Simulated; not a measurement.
# F4Sr2Zr, a composed functional: a self-consistent calculation at fixed positions

Program: an electronic-structure code (development build), plane waves with its own PAW datasets. The cell is a known structure type with other elements put in, then strained and with its atoms displaced. It was generated, and needn't be a real material.

## Input

Lengths are in Å, energies in eV and positions fractional. Keys for the starting density, mixing and convergence are left out.

```yaml
crystal:
  lattice:
    - [-0.033184, 4.269619, 0.105428]
    - [4.227804, -0.033184, 0.01484]
    - [2.073332, 1.94787, -6.799761]
  atoms:
    - { symbol: F, position: [0.163261, 0.182189, 0.651227] }
    - { symbol: F, position: [0.82215, 0.82395, 0.347537] }
    - { symbol: Sr, position: [0.339662, 0.358695, 0.294483] }
    - { symbol: Sr, position: [0.624366, 0.648215, 0.69955] }
    - { symbol: Zr, position: [0.004628, 0.997293, 0.003768] }
    - { symbol: F, position: [0.509105, 0.990446, 0.007635] }
    - { symbol: F, position: [0.997298, 0.494386, 0.999719] }
kpoints:
  mp_grid: { grid: [3, 3, 2], shift: [0, 0, 0] }
magnetization:
  spin_polarized: false
scf:
  occupations: { method: fermi_dirac, width: 0.0745 }
hamiltonian:
  pseudopotentials: { kind: paw }
  xc:
    exchange: pbe
    correlation: pbe
    exx: { coeff: 0.301, omega: 0.159 }
basis:
  ecutwfc: 420
```

## Result

The hybrid ran on the mesh above. Its free energy and density were then corrected to a 4×5×3 mesh, by adding the change that a PBE run showed between the two meshes.

- Free energy: -14517.5214 eV per cell, -2073.9316 eV per atom (its zero depends on the PAW datasets)
- Valence electrons: 60
- k-points at the start of the run: 10
- Spin: not polarised

Electrons near each atom are the smooth valence density's integral over a sphere (radii in Å: F 0.96, Sr 1.40, Zr 1.40). The spheres may overlap, only waves up to 11 Å⁻¹ are summed, and the values aren't ionic charges.

| Atom | Electrons |
|---|---|
| F 1 | 6.72 |
| F 2 | 6.72 |
| Sr 3 | 8.01 |
| Sr 4 | 8.00 |
| Zr 5 | 10.40 |
| F 6 | 6.81 |
| F 7 | 6.81 |

Long-wave Fourier components of the smooth valence density, as its integral over the cell times exp(-iG·r), in electrons:

| h k l | d, Å | Re | Im |
|---|---|---|---|
| 0 0 1 | 6.854 | 10.9 | -0.67 |
| 1 0 0 | 4.131 | 6.32 | -0.41 |
| 0 1 0 | 4.048 | 5.86 | 0.32 |
| 0 1 1 | 4.031 | 6.99 | -0.27 |
| 1 0 1 | 4.017 | 6.51 | -0.32 |
| 0 0 2 | 3.427 | 5.62 | -1.22 |
| 1 0 -1 | 3.198 | 4.40 | 0.49 |
| 0 1 -1 | 3.115 | 4.19 | 0.56 |
| 0 1 2 | 3.091 | 4.14 | -0.34 |
| 1 0 2 | 3.043 | 3.97 | 1.25 |
| 1 -1 0 | 3.027 | 15.7 | 2.42 |
| 1 1 1 | 2.979 | 14.8 | 1.06 |
| 1 -1 -1 | 2.800 | -12.8 | -0.28 |
| 1 1 0 | 2.773 | -13.2 | -0.70 |

This state isn't known to be the ground state.
